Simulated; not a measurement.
# Cl, a composed functional: a self-consistent calculation at fixed positions

Program: an electronic-structure code (development build), plane waves with its own PAW datasets. The system is an isolated atom, molecule or cluster in a periodic box.

## Input

Lengths are in Å, energies in eV and positions fractional. Keys for the starting density, mixing and convergence are left out.

```yaml
crystal:
  lattice:
    - [10.732744, 0.0, 0.0]
    - [0.0, 8.478239, 0.0]
    - [0.0, 0.0, 11.502436]
  atoms:
    - { symbol: Cl, position: [0.407931, 0.468467, 0.154158] }
kpoints:
  mp_grid: { grid: [1, 1, 1], shift: [0.0, 0.0, 0.0] }
magnetization:
  spin_polarized: false
scf:
  occupations: { method: fermi_dirac }
  lower_state_search: "off"
hamiltonian:
  pseudopotentials: { kind: paw }
  xc: { exchange: r2scan, correlation: pbesol }
basis:
  ecutwfc: 500
```

## Result

- Free energy: -1084.6829 eV per cell, -1084.6829 eV per atom (its zero depends on the PAW datasets)
- Energy extrapolated to zero smearing: -1084.5478 eV per cell
- Valence electrons: 7
- k-points at the start of the run: 1
- Spin: not polarised

Electrons near each atom are the smooth valence density's integral over a sphere (radii in Å: Cl 1.28). The spheres may overlap, only waves up to 11 Å⁻¹ are summed, and the values aren't ionic charges.

| Atom | Electrons |
|---|---|
| Cl 1 | 5.85 |

Long-wave Fourier components of the smooth valence density, as its integral over the cell times exp(-iG·r), in electrons:

| h k l | d, Å | Re | Im |
|---|---|---|---|
| 0 0 1 | 11.502 | 3.77 | -5.48 |
| 1 0 0 | 10.733 | -5.53 | -3.61 |
| 0 1 0 | 8.478 | -6.26 | -1.26 |
| 1 0 1 | 7.847 | -5.81 | 2.39 |
| 1 0 -1 | 7.847 | -0.15 | -6.28 |
| 0 1 1 | 6.825 | -4.35 | 4.22 |
| 0 1 -1 | 6.825 | -2.39 | -5.58 |
| 1 1 0 | 6.653 | 4.30 | 4.22 |
| 1 -1 0 | 6.653 | 5.59 | 2.24 |
| 1 1 1 | 5.759 | 5.62 | -1.09 |
| 1 1 -1 | 5.759 | -0.99 | 5.64 |
| 1 -1 1 | 5.759 | 4.77 | -3.18 |
| 1 -1 -1 | 5.759 | 1.26 | 5.59 |
| 0 0 2 | 5.751 | -2.05 | -5.35 |

This state isn't known to be the ground state.
